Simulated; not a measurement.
# N2O6Al2, r2SCAN: a self-consistent calculation at fixed positions

Program: an electronic-structure code (development build), plane waves with its own PAW datasets. The cell is a known structure type with other elements put in, then strained and with its atoms displaced. It was generated, and needn't be a real material.

## Input

Lengths are in Å, energies in eV and positions fractional. Keys for the starting density, mixing and convergence are left out.

```yaml
crystal:
  lattice:
    - [2.377064, 4.202259, -0.03076]
    - [-2.425937, 4.230476, -0.026028]
    - [0.012362, -2.838142, 4.057232]
  atoms:
    - { symbol: "N", position: [0.996776, 0.024248, 0.985517] }
    - { symbol: "N", position: [0.522316, 0.48569, 0.484498] }
    - { symbol: O, position: [0.488843, 0.437709, 0.880216] }
    - { symbol: O, position: [0.933112, 0.529593, 0.887493] }
    - { symbol: O, position: [0.458499, 0.936393, 0.907767] }
    - { symbol: O, position: [0.460445, 0.927021, 0.366775] }
    - { symbol: O, position: [0.933665, 0.985417, 0.385268] }
    - { symbol: O, position: [0.997663, 0.464183, 0.375406] }
    - { symbol: Al, position: [0.225744, 0.200178, 0.661262] }
    - { symbol: Al, position: [0.721934, 0.697786, 0.144709] }
kpoints:
  mp_grid: { grid: [5, 5, 5], shift: [0.0, 0.0, 0.5] }
magnetization:
  spin_polarized: false
scf:
  occupations: { method: cold, width: 0.0371 }
  lower_state_search: "off"
hamiltonian:
  pseudopotentials: { kind: paw }
  xc: r2scan
basis:
  ecutwfc: 500
```

## Result

- Free energy: -5243.2961 eV per cell, -524.3296 eV per atom (its zero depends on the PAW datasets)
- Energy extrapolated to zero smearing: -5243.2961 eV per cell
- Valence electrons: 52
- k-points at the start of the run: 63
- Spin: not polarised

Electrons near each atom are the smooth valence density's integral over a sphere (radii in Å: N 1.02, O 0.95, Al 1.40). The spheres may overlap, only waves up to 11 Å⁻¹ are summed, and the values aren't ionic charges.

| Atom | Electrons |
|---|---|
| N 1 | 4.01 |
| N 2 | 4.01 |
| O 3 | 5.73 |
| O 4 | 5.72 |
| O 5 | 5.73 |
| O 6 | 5.70 |
| O 7 | 5.70 |
| O 8 | 5.70 |
| Al 9 | 5.27 |
| Al 10 | 7.98 |

Long-wave Fourier components of the smooth valence density, as its integral over the cell times exp(-iG·r), in electrons:

| h k l | d, Å | Re | Im |
|---|---|---|---|
| 0 0 1 | 4.038 | 1.14 | -1.16 |
| 1 1 -1 | 3.998 | -0.41 | -2.10 |
| 0 1 0 | 3.958 | -0.39 | 1.70 |
| 1 0 0 | 3.918 | -0.55 | 1.92 |
| 0 1 -1 | 3.456 | -1.92 | 6.25 |
| 1 1 0 | 3.438 | -2.88 | -5.17 |
| 1 0 -1 | 3.438 | -2.49 | 4.93 |
| 1 1 -2 | 2.475 | 1.38 | 4.16 |
| 0 1 1 | 2.450 | 0.79 | -4.71 |
| 1 2 -1 | 2.438 | -2.92 | -2.52 |
| 1 0 1 | 2.437 | -0.72 | -4.44 |
| 2 1 -1 | 2.413 | -3.06 | -1.94 |
| 1 -1 0 | 2.401 | -1.96 | -0.21 |
| 0 1 -2 | 2.102 | 1.98 | 0.47 |

This state isn't known to be the ground state.
